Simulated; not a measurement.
# MgAu, a composed functional: a self-consistent calculation at fixed positions

Program: an electronic-structure code (development build), plane waves with its own PAW datasets. The cell is a known structure type with other elements put in, at an estimated volume, with no exact symmetry. It was generated, and needn't be a real material.

## Input

Lengths are in Å, energies in eV and positions fractional. Keys for the starting density, mixing and convergence are left out.

```yaml
crystal:
  lattice:
    - [-0.00420807, 2.37203226, 2.37608058]
    - [2.38974764, -0.00413961, 2.37601212]
    - [2.39770934, 2.3799245, -0.01210032]
  atoms:
    - { symbol: Mg, position: [0.050519, 0.979737, 0.961302] }
    - { symbol: Au, position: [0.490008, 0.494205, 0.494843] }
kpoints:
  mp_grid: { grid: [6, 6, 6], shift: [0.0, 0.5, 0.0] }
magnetization:
  spin_polarized: false
scf:
  occupations: { method: fermi_dirac }
  lower_state_search: "off"
hamiltonian:
  pseudopotentials: { kind: paw }
  xc: { exchange: { slater: 0.61, rpbe: 0.39 }, correlation: lyp }
basis:
  ecutwfc: 420
```

## Result

- Free energy: -14813.5943 eV per cell, -7406.7971 eV per atom (its zero depends on the PAW datasets)
- Energy extrapolated to zero smearing: -14813.5895 eV per cell
- Valence electrons: 29
- k-points at the start of the run: 108
- Spin: not polarised

Electrons near each atom are the smooth valence density's integral over a sphere (radii in Å: Mg 1.40, Au 1.40). The spheres may overlap, only waves up to 11 Å⁻¹ are summed, and the values aren't ionic charges.

| Atom | Electrons |
|---|---|
| Mg 1 | 10.32 |
| Au 2 | 18.35 |

Long-wave Fourier components of the smooth valence density, as its integral over the cell times exp(-iG·r), in electrons:

| h k l | d, Å | Re | Im |
|---|---|---|---|
| 0 0 1 | 2.765 | -4.18 | 1.32 |
| 1 0 0 | 2.753 | -4.27 | -2.85 |
| 0 1 0 | 2.753 | -4.00 | 0.49 |
| 1 1 1 | 2.746 | -3.84 | -1.06 |
| 0 1 1 | 2.396 | 15.1 | 2.93 |
| 1 1 0 | 2.382 | 15.3 | -0.29 |
| 1 0 1 | 2.378 | 15.3 | 0.40 |
| 1 0 -1 | 1.694 | 9.36 | -2.54 |
| 1 1 2 | 1.689 | 9.81 | 2.30 |
| 0 1 -1 | 1.687 | 10.1 | -0.56 |
| 1 -1 0 | 1.687 | 9.58 | -2.04 |
| 1 2 1 | 1.685 | 9.91 | 1.74 |
| 2 1 1 | 1.679 | 9.74 | -0.36 |
| 0 1 2 | 1.446 | 0.25 | 2.17 |

This state isn't known to be the ground state.
